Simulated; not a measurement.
# P3Ag3Ca3, PBE: a self-consistent calculation at fixed positions

Program: an electronic-structure code (development build), plane waves with its own PAW datasets. The cell is strained, with displaced atoms. It was generated, and needn't be a real material.

## Input

Lengths are in Å, energies in eV and positions fractional. Keys for the starting density, mixing and convergence are left out.

```yaml
crystal:
  lattice:
    - [7.501097, -0.052419, -0.111686]
    - [-3.795944, 6.085227, 0.038116]
    - [-0.066171, -0.012127, 4.14427]
  atoms:
    - { symbol: P, position: [0.301685, 0.685255, 0.033157] }
    - { symbol: P, position: [0.694604, 0.344251, 0.035229] }
    - { symbol: Ag, position: [0.235989, 0.992965, 0.947753] }
    - { symbol: Ag, position: [0.777429, 0.782925, 0.977333] }
    - { symbol: Ag, position: [0.986625, 0.271815, 0.041503] }
    - { symbol: Ca, position: [0.590618, 0.010598, 0.580633] }
    - { symbol: Ca, position: [0.399457, 0.393519, 0.470371] }
    - { symbol: Ca, position: [0.004315, 0.609664, 0.557664] }
    - { symbol: P, position: [0.995079, 0.043301, 0.478723] }
kpoints:
  mp_grid: { grid: [3, 3, 4], shift: [0.5, 0.5, 0.5] }
magnetization:
  spin_polarized: false
scf:
  occupations: { method: gaussian, width: 0.2094 }
  lower_state_search: "off"
hamiltonian:
  pseudopotentials: { kind: paw }
  xc: pbe
basis:
  ecutwfc: 420
```

## Result

- Free energy: -30495.0814 eV per cell, -3388.3424 eV per atom (its zero depends on the PAW datasets)
- Energy extrapolated to zero smearing: -30495.0814 eV per cell
- Valence electrons: 102
- k-points at the start of the run: 18
- Spin: not polarised

Electrons near each atom are the smooth valence density's integral over a sphere (radii in Å: P 1.39, Ag 1.40, Ca 1.40). The spheres may overlap, only waves up to 11 Å⁻¹ are summed, and the values aren't ionic charges.

| Atom | Electrons |
|---|---|
| P 1 | 4.50 |
| P 2 | 4.48 |
| Ag 3 | 18.09 |
| Ag 4 | 18.03 |
| Ag 5 | 18.21 |
| Ca 6 | 8.51 |
| Ca 7 | 8.44 |
| Ca 8 | 8.55 |
| P 9 | 4.53 |

Long-wave Fourier components of the smooth valence density, as the integral over the cell of the density times exp(-iG·r), in electrons:

| h k l | d, Å | Re | Im |
|---|---|---|---|
| 1 -1 0 | 6.418 | 6.88 | -0.61 |
| 1 0 0 | 6.335 | 17.4 | 0.70 |
| 0 1 0 | 6.059 | 13.5 | -0.55 |
| 0 0 1 | 4.143 | 27.3 | 6.09 |
| 2 -1 0 | 3.749 | -16.7 | 14.2 |
| 1 -2 0 | 3.578 | -12.1 | -17.2 |
| 1 1 0 | 3.534 | -12.9 | -9.59 |
| 1 -1 -1 | 3.518 | 1.44 | 2.90 |
| 1 0 -1 | 3.515 | 16.1 | 4.58 |
| 1 -1 1 | 3.444 | 17.0 | -1.69 |
| 0 1 -1 | 3.430 | 21.1 | -5.68 |
| 1 0 1 | 3.421 | 17.1 | 0.14 |
| 0 1 1 | 3.410 | 5.83 | 9.77 |
| 2 -2 0 | 3.209 | -0.17 | -4.52 |

This state isn't known to be the ground state.
